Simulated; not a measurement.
# Cs2InNaF6, PBE: a self-consistent calculation at fixed positions

Program: an electronic-structure code (development build), plane waves with its own PAW datasets. The cell is strained, with displaced atoms. It was generated, and needn't be a real material.

## Input

Lengths are in Å, energies in eV and positions fractional. Keys for the starting density, mixing and convergence are left out.

```yaml
crystal:
  lattice:
    - [0.01503, 4.543665, 4.443794]
    - [4.395839, 0.030346, 4.428478]
    - [4.430532, 4.563042, -0.004347]
  atoms:
    - { symbol: Cs, position: [0.25517, 0.255062, 0.245397] }
    - { symbol: Cs, position: [0.759102, 0.742768, 0.744549] }
    - { symbol: In, position: [0.022666, 0.024258, 0.976122] }
    - { symbol: Na, position: [0.52291, 0.482723, 0.508359] }
    - { symbol: F, position: [0.759126, 0.234131, 0.221952] }
    - { symbol: F, position: [0.22389, 0.778684, 0.23544] }
    - { symbol: F, position: [0.18836, 0.788379, 0.769191] }
    - { symbol: F, position: [0.781145, 0.23066, 0.742752] }
    - { symbol: F, position: [0.243128, 0.230126, 0.766694] }
    - { symbol: F, position: [0.782077, 0.762781, 0.236764] }
kpoints:
  mp_grid: { grid: [4, 4, 4], shift: [0.0, 0.5, 0.5] }
magnetization:
  spin_polarized: false
scf:
  occupations: { method: cold, width: 0.145 }
  lower_state_search: "off"
hamiltonian:
  pseudopotentials: { kind: paw }
  xc: pbe
basis:
  ecutwfc: 420
```

## Result

- Free energy: -23285.9282 eV per cell, -2328.5928 eV per atom (its zero depends on the PAW datasets)
- Energy extrapolated to zero smearing: -23285.9282 eV per cell
- Valence electrons: 82
- k-points at the start of the run: 32
- Spin: not polarised

Electrons near each atom are the smooth valence density's integral over a sphere (radii in Å: Cs 1.40, In 1.40, Na 1.40, F 0.96). The spheres may overlap, only waves up to 11 Å⁻¹ are summed, and the values aren't ionic charges.

| Atom | Electrons |
|---|---|
| Cs 1 | 6.71 |
| Cs 2 | 6.71 |
| In 3 | 11.96 |
| Na 4 | 8.30 |
| F 5 | 6.72 |
| F 6 | 6.70 |
| F 7 | 6.73 |
| F 8 | 6.71 |
| F 9 | 6.77 |
| F 10 | 6.69 |

Long-wave Fourier components of the smooth valence density, as its integral over the cell times exp(-iG·r), in electrons:

| h k l | d, Å | Re | Im |
|---|---|---|---|
| 0 0 1 | 5.172 | 5.77 | 1.91 |
| 1 1 1 | 5.165 | 6.35 | -0.65 |
| 1 0 0 | 5.142 | 9.37 | 0.07 |
| 0 1 0 | 5.119 | 7.42 | -2.50 |
| 1 0 1 | 4.538 | 19.1 | -0.63 |
| 1 1 0 | 4.438 | 19.2 | -1.31 |
| 0 1 1 | 4.405 | 20.0 | 1.16 |
| 1 1 2 | 3.179 | 10.4 | -4.35 |
| 2 1 1 | 3.177 | 9.64 | 0.62 |
| 0 1 -1 | 3.169 | 9.81 | -1.79 |
| 1 -1 0 | 3.143 | 11.3 | -5.72 |
| 1 0 -1 | 3.134 | 10.3 | -4.99 |
| 1 2 1 | 3.120 | 9.99 | -2.24 |
| 2 1 2 | 2.732 | -0.14 | 0.47 |

This state isn't known to be the ground state.
